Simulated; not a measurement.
# Sb4As2S4, a composed functional: a self-consistent calculation at fixed positions

Program: an electronic-structure code (development build), plane waves with its own PAW datasets. The cell is strained, with displaced atoms. It was generated, and needn't be a real material.

## Input

Lengths are in Å, energies in eV and positions fractional. Keys for the starting density, mixing and convergence are left out.

```yaml
crystal:
  lattice:
    - [0.040291, 3.925882, -0.012473]
    - [5.520564, -1.908239, 0.081214]
    - [-0.186048, 1.998053, -11.289559]
  atoms:
    - { symbol: Sb, position: [0.028231, 0.717195, 0.819368] }
    - { symbol: Sb, position: [0.120359, 0.305247, 0.173343] }
    - { symbol: Sb, position: [0.863299, 0.216982, 0.585067] }
    - { symbol: Sb, position: [0.097612, 0.773317, 0.430617] }
    - { symbol: As, position: [0.436499, 0.795816, 0.987274] }
    - { symbol: As, position: [0.605488, 0.241222, 0.0462] }
    - { symbol: S, position: [0.230262, 0.196017, 0.775549] }
    - { symbol: S, position: [0.623381, 0.771003, 0.222381] }
    - { symbol: S, position: [0.677716, 0.795246, 0.560902] }
    - { symbol: S, position: [0.414898, 0.23589, 0.420354] }
kpoints:
  mp_grid: { grid: [5, 3, 2], shift: [0.0, 0.0, 0.0] }
magnetization:
  spin_polarized: false
scf:
  occupations: { method: fermi_dirac }
  lower_state_search: "off"
hamiltonian:
  pseudopotentials: { kind: paw }
  xc: { exchange: { slater: 0.26, rpbe: 0.74 }, correlation: pbesol }
basis:
  ecutwfc: 420
```

## Result

- Free energy: -39033.4968 eV per cell, -3903.3497 eV per atom (its zero depends on the PAW datasets)
- Energy extrapolated to zero smearing: -39033.4605 eV per cell
- Valence electrons: 114
- k-points at the start of the run: 16
- Spin: not polarised

Electrons near each atom are the smooth valence density's integral over a sphere (radii in Å: Sb 1.40, As 1.40, S 1.32). The spheres may overlap, only waves up to 11 Å⁻¹ are summed, and the values aren't ionic charges.

| Atom | Electrons |
|---|---|
| Sb 1 | 12.94 |
| Sb 2 | 13.14 |
| Sb 3 | 13.03 |
| Sb 4 | 13.35 |
| As 5 | 13.88 |
| As 6 | 14.24 |
| S 7 | 5.11 |
| S 8 | 5.08 |
| S 9 | 5.79 |
| S 10 | 5.26 |

Long-wave Fourier components of the smooth valence density, as its integral over the cell times exp(-iG·r), in electrons:

| h k l | d, Å | Re | Im |
|---|---|---|---|
| 0 0 1 | 11.279 | 7.45 | -2.08 |
| 0 0 2 | 5.640 | 19.6 | -6.51 |
| 0 1 0 | 5.537 | 5.92 | 0.14 |
| 0 1 -1 | 5.035 | 5.84 | -4.06 |
| 0 1 1 | 4.909 | -12.7 | 2.24 |
| 0 1 -2 | 4.016 | 42.4 | 1.97 |
| 0 1 2 | 3.890 | -24.8 | 2.99 |
| 0 0 3 | 3.760 | -9.34 | -7.38 |
| 1 0 0 | 3.676 | 6.71 | -4.01 |
| 1 0 1 | 3.671 | -25.7 | 3.40 |
| 1 -1 1 | 3.638 | -0.32 | -2.08 |
| 1 -1 0 | 3.619 | -15.6 | 0.26 |
| 1 0 -1 | 3.343 | -15.2 | -11.3 |
| 1 0 2 | 3.331 | -3.82 | 12.8 |

This state isn't known to be the ground state.
